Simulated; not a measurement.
# Sn2S2Ni3, a composed functional: a self-consistent calculation at fixed positions

Program: an electronic-structure code (development build), plane waves with its own PAW datasets. The cell is strained, with displaced atoms. It was generated, and needn't be a real material.

## Input

Lengths are in Å, energies in eV and positions fractional. Keys for the starting density, mixing and convergence are left out.

```yaml
crystal:
  lattice:
    - [2.504529, 1.565213, 4.398064]
    - [-2.790803, 1.825481, 4.482538]
    - [0.082261, -3.033496, 4.312214]
  atoms:
    - { symbol: Sn, position: [0.512516, 0.541885, 0.41806] }
    - { symbol: S, position: [0.228748, 0.211584, 0.24511] }
    - { symbol: S, position: [0.856803, 0.765849, 0.729292] }
    - { symbol: Ni, position: [0.505503, 0.490074, 0.035794] }
    - { symbol: Ni, position: [0.973286, 0.535367, 0.523028] }
    - { symbol: Ni, position: [0.461874, 0.020878, 0.498532] }
    - { symbol: Sn, position: [0.034194, 0.970958, 0.939576] }
kpoints:
  mp_grid: { grid: [3, 2, 3], shift: [0, 0, 0] }
magnetization:
  spin_polarized: false
scf:
  occupations: { method: fermi_dirac }
hamiltonian:
  pseudopotentials: { kind: paw }
  xc: { exchange: pbe, correlation: pbe, exx: { coeff: 0.39, omega: 0.2 } }
basis:
  ecutwfc: 420
```

## Result

The hybrid ran on the mesh above. Its free energy and density were then corrected to a 4×4×4 mesh, by adding the change that a PBE run showed between the two meshes.

- Free energy: -31376.3337 eV per cell, -4482.3334 eV per atom (its zero depends on the PAW datasets)
- Valence electrons: 94
- k-points at the start of the run: 10
- Spin: not polarised

Electrons near each atom are the smooth valence density's integral over a sphere (radii in Å: Sn 1.40, S 1.32, Ni 1.38). The spheres may overlap, only waves up to 11 Å⁻¹ are summed, and the values aren't ionic charges.

| Atom | Electrons |
|---|---|
| Sn 1 | 12.32 |
| S 2 | 5.93 |
| S 3 | 6.43 |
| Ni 4 | 18.19 |
| Ni 5 | 18.84 |
| Ni 6 | 18.57 |
| Sn 7 | 12.28 |

Long-wave Fourier components of the smooth valence density, as its integral over the cell times exp(-iG·r), in electrons:

| h k l | d, Å | Re | Im |
|---|---|---|---|
| 0 1 0 | 4.588 | -14.0 | 5.23 |
| 1 1 1 | 4.391 | 41.9 | -2.13 |
| 0 0 1 | 4.362 | -15.6 | -2.70 |
| 1 0 0 | 4.197 | -12.5 | -2.78 |
| 1 1 0 | 3.928 | -2.08 | -2.82 |
| 1 0 1 | 3.788 | -3.33 | 14.1 |
| 0 1 1 | 3.671 | -5.20 | 5.22 |
| 0 1 -1 | 2.818 | 4.85 | -9.95 |
| 1 2 1 | 2.784 | 5.62 | 10.2 |
| 2 1 1 | 2.644 | 4.91 | -1.40 |
| 1 -1 0 | 2.638 | 6.33 | -13.6 |
| 1 1 2 | 2.635 | 1.33 | 6.60 |
| 1 0 -1 | 2.591 | 2.71 | -12.6 |
| 1 2 0 | 2.441 | -13.8 | 0.86 |

This state isn't known to be the ground state.
